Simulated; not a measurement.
# Pd2Sb2Mn2, a composed functional: a self-consistent calculation at fixed positions

Program: an electronic-structure code (development build), plane waves with its own PAW datasets. The cell is strained, with displaced atoms. It was generated, and needn't be a real material.

## Input

Lengths are in Å, energies in eV and positions fractional. Keys for the starting density, mixing and convergence are left out.

```yaml
crystal:
  lattice:
    - [-3.079885, 5.785003, 2.999127]
    - [3.226479, -0.033658, 3.213035]
    - [3.229098, 2.985247, -0.036277]
  atoms:
    - { symbol: Pd, position: [0.261585, 0.725014, 0.491252] }
    - { symbol: Pd, position: [0.740632, 0.290126, 0.460055] }
    - { symbol: Sb, position: [0.966282, 0.017053, 0.947669] }
    - { symbol: Sb, position: [0.523271, 0.466998, 0.99471] }
    - { symbol: Mn, position: [0.115863, 0.322377, 0.309924] }
    - { symbol: Mn, position: [0.629271, 0.868591, 0.233946] }
kpoints:
  mp_grid: { grid: [3, 5, 5], shift: [0.5, 0.0, 0.0] }
magnetization:
  spin_polarized: false
scf:
  occupations: { method: fermi_dirac, width: 0.1146 }
  lower_state_search: "off"
hamiltonian:
  pseudopotentials: { kind: paw }
  xc: { exchange: r2scan, correlation: pbe }
basis:
  ecutwfc: 500
```

## Result

- Free energy: -34771.2485 eV per cell, -5795.2081 eV per atom (its zero depends on the PAW datasets)
- Energy extrapolated to zero smearing: -34771.0563 eV per cell
- Valence electrons: 96
- k-points at the start of the run: 38
- Spin: not polarised

Electrons near each atom are the smooth valence density's integral over a sphere (radii in Å: Pd 1.40, Sb 1.40, Mn 1.40). The spheres may overlap, only waves up to 11 Å⁻¹ are summed, and the values aren't ionic charges.

| Atom | Electrons |
|---|---|
| Pd 1 | 17.16 |
| Pd 2 | 17.37 |
| Sb 3 | 13.29 |
| Sb 4 | 13.17 |
| Mn 5 | 14.45 |
| Mn 6 | 14.77 |

Long-wave Fourier components of the smooth valence density, as its integral over the cell times exp(-iG·r), in electrons:

| h k l | d, Å | Re | Im |
|---|---|---|---|
| 1 0 0 | 6.932 | -1.52 | 5.59 |
| 0 1 0 | 3.870 | -2.47 | -4.98 |
| 0 1 1 | 3.850 | 4.50 | 1.75 |
| 1 0 1 | 3.661 | 0.12 | 10.7 |
| 0 0 1 | 3.640 | -9.37 | -22.6 |
| 1 -1 0 | 3.629 | -2.36 | 21.2 |
| 1 1 1 | 3.575 | -8.32 | 25.4 |
| 2 0 0 | 3.466 | -6.44 | -20.8 |
| 1 -1 -1 | 3.190 | 20.4 | -5.62 |
| 1 1 0 | 3.174 | 21.8 | -4.04 |
| 2 0 1 | 2.944 | 16.7 | 9.09 |
| 1 0 -1 | 2.912 | -5.42 | 3.98 |
| 2 -1 0 | 2.809 | 7.89 | 7.54 |
| 2 1 1 | 2.767 | -1.02 | 5.34 |

This state isn't known to be the ground state.
